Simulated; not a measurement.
# Gd4B4Co4, a composed functional: a self-consistent calculation at fixed positions

Program: an electronic-structure code (development build), plane waves with its own PAW datasets. The cell is a known structure type with other elements put in, then strained and with its atoms displaced. It was generated, and needn't be a real material.

## Input

Lengths are in Å, energies in eV and positions fractional. Keys for the starting density, mixing and convergence are left out.

```yaml
crystal:
  lattice:
    - [6.438022, 0.048062, -0.060456]
    - [0.027057, 3.847709, 0.047383]
    - [-0.06986, 0.097259, 7.654529]
  atoms:
    - { symbol: Gd, position: [0.064262, 0.279467, 0.191968] }
    - { symbol: Gd, position: [0.51324, 0.753157, 0.696925] }
    - { symbol: Gd, position: [0.552536, 0.332638, 0.327821] }
    - { symbol: Gd, position: [0.998647, 0.742253, 0.807536] }
    - { symbol: B, position: [0.276824, 0.272368, 0.859866] }
    - { symbol: B, position: [0.242801, 0.72785, 0.361261] }
    - { symbol: B, position: [0.724767, 0.240458, 0.674378] }
    - { symbol: B, position: [0.737022, 0.813164, 0.120333] }
    - { symbol: Co, position: [0.132256, 0.22073, 0.562384] }
    - { symbol: Co, position: [0.335449, 0.723254, 0.057585] }
    - { symbol: Co, position: [0.652346, 0.269261, 0.933447] }
    - { symbol: Co, position: [0.844844, 0.781739, 0.410746] }
kpoints:
  mp_grid: { grid: [3, 5, 3], shift: [0.5, 0.0, 0.0] }
magnetization:
  spin_polarized: false
scf:
  occupations: { method: fermi_dirac, width: 0.0292 }
  lower_state_search: standard
hamiltonian:
  pseudopotentials: { kind: paw }
  xc: { exchange: r2scan, correlation: pbe }
basis:
  ecutwfc: 500
```

## Result

- Free energy: -58493.0592 eV per cell, -4874.4216 eV per atom (its zero depends on the PAW datasets)
- Energy extrapolated to zero smearing: -58493.0327 eV per cell
- Valence electrons: 152
- k-points at the start of the run: 23
- Spin: not polarised

Electrons near each atom are the smooth valence density's integral over a sphere (radii in Å: Gd 1.40, B 1.15, Co 1.39). The spheres may overlap, only waves up to 11 Å⁻¹ are summed, and the values aren't ionic charges.

| Atom | Electrons |
|---|---|
| Gd 1 | 16.01 |
| Gd 2 | 16.10 |
| Gd 3 | 15.99 |
| Gd 4 | 15.98 |
| B 5 | 2.51 |
| B 6 | 2.51 |
| B 7 | 2.73 |
| B 8 | 2.46 |
| Co 9 | 16.39 |
| Co 10 | 16.58 |
| Co 11 | 16.72 |
| Co 12 | 16.52 |

Long-wave Fourier components of the smooth valence density, as its integral over the cell times exp(-iG·r), in electrons:

| h k l | d, Å | Re | Im |
|---|---|---|---|
| 0 0 1 | 7.652 | 0.56 | 0.03 |
| 1 0 0 | 6.437 | 1.05 | 1.10 |
| 1 0 -1 | 4.972 | -9.60 | -2.57 |
| 1 0 1 | 4.881 | -12.8 | -7.47 |
| 0 1 0 | 3.846 | -7.37 | 1.55 |
| 0 0 2 | 3.826 | -1.61 | 6.77 |
| 0 1 1 | 3.472 | -20.5 | 8.26 |
| 0 1 -1 | 3.402 | 8.15 | -4.12 |
| 1 1 0 | 3.324 | 7.34 | 0.21 |
| 1 0 -2 | 3.316 | 30.1 | -1.31 |
| 1 -1 0 | 3.280 | 8.18 | 2.24 |
| 1 0 2 | 3.262 | -33.6 | -5.23 |
| 2 0 0 | 3.218 | 15.8 | -18.7 |
| 1 1 1 | 3.062 | 29.6 | 3.04 |

This state isn't known to be the ground state.
